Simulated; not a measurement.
# Bi2Ba2Ag2, a composed functional: a self-consistent calculation at fixed positions

Program: an electronic-structure code (development build), plane waves with its own PAW datasets. The cell matches entry 1509219 of the Crystallography Open Database, at 1.044 times its volume per atom.

## Input

Lengths are in Å, energies in eV and positions fractional. Keys for the starting density, mixing and convergence are left out.

```yaml
crystal:
  lattice:
    - [2.512234, 4.351313, 0.0]
    - [-2.512234, 4.351313, 0.0]
    - [0.0, 0.0, 9.27797]
  atoms:
    - { symbol: Bi, position: [0.3333, 0.3334, 0.75] }
    - { symbol: Bi, position: [0.6666, 0.6667, 0.25] }
    - { symbol: Ba, position: [0.3333, 0.3334, 0.25] }
    - { symbol: Ba, position: [0.6666, 0.6667, 0.75] }
    - { symbol: Ag, position: [0.0, 0.0, 0.0] }
    - { symbol: Ag, position: [0.0, 0.0, 0.5] }
kpoints:
  mp_grid: { grid: [3, 3, 1], shift: [0, 0, 0] }
magnetization:
  spin_polarized: false
scf:
  occupations: { method: gaussian, width: 0.2039 }
hamiltonian:
  pseudopotentials: { kind: paw }
  xc: { preset: r2scan0, exx: 0.076 }
basis:
  ecutwfc: 500
```

## Result

The hybrid ran on the mesh above. Its free energy and density were then corrected to a 4×4×2 mesh, by adding the change that an r2SCAN run showed between the two meshes.

- Free energy: -51954.9550 eV per cell, -8659.1592 eV per atom (its zero depends on the PAW datasets)
- Valence electrons: 88
- k-points at the start of the run: 4
- Spin: not polarised

Electrons near each atom are the smooth valence density's integral over a sphere (radii in Å: Bi 1.40, Ba 1.40, Ag 1.40). The spheres may overlap, only waves up to 11 Å⁻¹ are summed, and the values aren't ionic charges.

| Atom | Electrons |
|---|---|
| Bi 1 | 13.07 |
| Bi 2 | 13.07 |
| Ba 3 | 7.55 |
| Ba 4 | 7.55 |
| Ag 5 | 17.87 |
| Ag 6 | 17.87 |

Long-wave Fourier components of the smooth valence density, as its integral over the cell times exp(-iG·r), in electrons:

| h k l | d, Å | Re | Im |
|---|---|---|---|
| 0 0 2 | 4.639 | -3.15 | 0.00 |
| 0 1 0 | 4.351 | 14.5 | 0.01 |
| 1 0 0 | 4.351 | 14.5 | -0.01 |
| 1 1 0 | 4.351 | 14.5 | 0.00 |
| 0 1 1 | 3.940 | 8.80 | 0.00 |
| 0 1 -1 | 3.940 | -8.80 | 0.00 |
| 1 0 1 | 3.940 | 8.80 | 0.00 |
| 1 0 -1 | 3.940 | -8.80 | 0.00 |
| 1 1 1 | 3.940 | -8.80 | 0.00 |
| 1 1 -1 | 3.940 | 8.80 | 0.00 |
| 0 1 2 | 3.174 | 38.5 | 0.00 |
| 0 1 -2 | 3.174 | 38.5 | 0.00 |
| 1 0 2 | 3.174 | 38.5 | 0.00 |
| 1 0 -2 | 3.174 | 38.5 | 0.00 |

This state isn't known to be the ground state.
